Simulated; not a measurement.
# Ga4Br4Te4, a composed functional: a self-consistent calculation at fixed positions

Program: an electronic-structure code (development build), plane waves with its own PAW datasets. The cell is a known structure type with other elements put in, at an estimated volume, with no exact symmetry. It was generated, and needn't be a real material.

## Input

Lengths are in Å, energies in eV and positions fractional. Keys for the starting density, mixing and convergence are left out.

```yaml
crystal:
  lattice:
    - [6.04453282, 0.00345346, -0.11963067]
    - [0.00853657, 14.61858813, 0.21100697]
    - [-0.08344733, 0.05954172, 4.2183297]
  atoms:
    - { symbol: Ga, position: [0.0215, 0.315674, 0.015568] }
    - { symbol: Ga, position: [0.988506, 0.685447, 0.979991] }
    - { symbol: Ga, position: [0.530324, 0.189138, 0.490789] }
    - { symbol: Ga, position: [0.482107, 0.815981, 0.519082] }
    - { symbol: Br, position: [0.273509, 0.427761, 0.997196] }
    - { symbol: Br, position: [0.741374, 0.568708, 0.98181] }
    - { symbol: Br, position: [0.76084, 0.073728, 0.492728] }
    - { symbol: Br, position: [0.237751, 0.927748, 0.499102] }
    - { symbol: Te, position: [0.240148, 0.154174, 0.9843] }
    - { symbol: Te, position: [0.752581, 0.849349, 0.002937] }
    - { symbol: Te, position: [0.739519, 0.346411, 0.503316] }
    - { symbol: Te, position: [0.258942, 0.655641, 0.526983] }
kpoints:
  mp_grid: { grid: [3, 2, 4], shift: [0.5, 0.5, 0.5] }
magnetization:
  spin_polarized: false
scf:
  occupations: { method: fermi_dirac }
  lower_state_search: "off"
hamiltonian:
  pseudopotentials: { kind: paw }
  xc: { exchange: r2scan, correlation: pbe }
basis:
  ecutwfc: 500
```

## Result

- Free energy: -54313.9716 eV per cell, -4526.1643 eV per atom (its zero depends on the PAW datasets)
- Energy extrapolated to zero smearing: -54313.9716 eV per cell
- Valence electrons: 144
- k-points at the start of the run: 12
- Spin: not polarised

Electrons near each atom are the smooth valence density's integral over a sphere (radii in Å: Ga 1.40, Br 1.40, Te 1.40). The spheres may overlap, only waves up to 11 Å⁻¹ are summed, and the values aren't ionic charges.

| Atom | Electrons |
|---|---|
| Ga 1 | 12.03 |
| Ga 2 | 12.01 |
| Ga 3 | 12.10 |
| Ga 4 | 12.12 |
| Br 5 | 6.20 |
| Br 6 | 6.18 |
| Br 7 | 6.24 |
| Br 8 | 6.23 |
| Te 9 | 14.06 |
| Te 10 | 14.08 |
| Te 11 | 14.11 |
| Te 12 | 14.10 |

Long-wave Fourier components of the smooth valence density, as its integral over the cell times exp(-iG·r), in electrons:

| h k l | d, Å | Re | Im |
|---|---|---|---|
| 0 1 0 | 14.614 | 0.02 | -0.41 |
| 0 2 0 | 7.307 | -38.0 | 1.09 |
| 1 0 0 | 6.041 | -0.78 | 0.22 |
| 1 1 0 | 5.587 | -13.1 | 0.52 |
| 1 -1 0 | 5.579 | -15.8 | 0.60 |
| 0 3 0 | 4.871 | 0.02 | 1.00 |
| 1 2 0 | 4.660 | -27.1 | -0.76 |
| 1 -2 0 | 4.651 | 27.5 | 2.23 |
| 0 0 1 | 4.215 | 0.04 | 4.50 |
| 0 1 1 | 4.081 | -9.62 | -1.20 |
| 0 1 -1 | 4.019 | -0.82 | 1.30 |
| 1 3 0 | 3.796 | 34.0 | -2.26 |
| 1 -3 0 | 3.788 | 36.5 | -0.83 |
| 0 2 1 | 3.697 | 4.20 | -1.65 |

This state isn't known to be the ground state.
